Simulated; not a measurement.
# Si2LaPd2, PBE with spin-orbit coupling: a self-consistent calculation at fixed positions

Program: an electronic-structure code (development build), plane waves with its own PAW datasets. The cell is a known structure type with other elements put in, then strained and with its atoms displaced. It was generated, and needn't be a real material.

## Input

Lengths are in Å, energies in eV and positions fractional. Keys for the starting density, mixing and convergence are left out.

```yaml
crystal:
  lattice:
    - [0.016703, 4.307484, 0.042118]
    - [4.15097, 0.016703, 0.071093]
    - [1.997808, 2.111126, -5.099661]
  atoms:
    - { symbol: Si, position: [0.415403, 0.399653, 0.223863] }
    - { symbol: Si, position: [0.611642, 0.631801, 0.767751] }
    - { symbol: La, position: [0.980364, 0.005272, 0.992656] }
    - { symbol: Pd, position: [0.773143, 0.257304, 0.514899] }
    - { symbol: Pd, position: [0.241492, 0.691649, 0.511789] }
kpoints:
  mp_grid: { grid: [5, 5, 4], shift: [0.5, 0.5, 0.5] }
magnetization:
  noncollinear: true
  spin_orbit: true
scf:
  occupations: { method: fermi_dirac }
hamiltonian:
  pseudopotentials: { kind: paw_fr }
  xc: pbe
basis:
  ecutwfc: 420
```

## Result

- Free energy: -21481.0280 eV per cell, -4296.2056 eV per atom (its zero depends on the PAW datasets)
- Energy extrapolated to zero smearing: -21480.9807 eV per cell
- Valence electrons: 55
- k-points at the start of the run: 50
- Spin: spinor wavefunctions, with every site's spin moment under 0.01 μB

Electrons near each atom are the smooth valence density's integral over a sphere (radii in Å: Si 1.40, La 1.40, Pd 1.40). The spheres may overlap, only waves up to 11 Å⁻¹ are summed, and the values aren't ionic charges.

| Atom | Electrons |
|---|---|
| Si 1 | 3.57 |
| Si 2 | 3.65 |
| La 3 | 8.25 |
| Pd 4 | 17.45 |
| Pd 5 | 17.48 |

Long-wave Fourier components of the smooth valence density, as the integral over the cell of the density times exp(-iG·r), in electrons:

| h k l | d, Å | Re | Im |
|---|---|---|---|
| 0 0 1 | 5.153 | -22.4 | 2.95 |
| 1 0 0 | 4.002 | 5.46 | 0.90 |
| 1 0 1 | 3.947 | 0.12 | 1.57 |
| 0 1 0 | 3.895 | -2.62 | -0.82 |
| 0 1 1 | 3.805 | 8.70 | 0.73 |
| 1 1 1 | 2.999 | -16.1 | -0.50 |
| 1 -1 0 | 2.977 | -16.6 | 5.38 |
| 1 0 -1 | 2.712 | 2.04 | 0.12 |
| 0 1 -1 | 2.691 | 8.01 | 0.65 |
| 1 0 2 | 2.661 | 6.36 | 0.12 |
| 1 1 0 | 2.636 | 23.0 | 2.48 |
| 0 1 2 | 2.603 | -0.98 | 0.17 |
| 1 -1 1 | 2.590 | 22.4 | -5.23 |
| 0 0 2 | 2.577 | 21.7 | -3.19 |

This state isn't known to be the ground state.
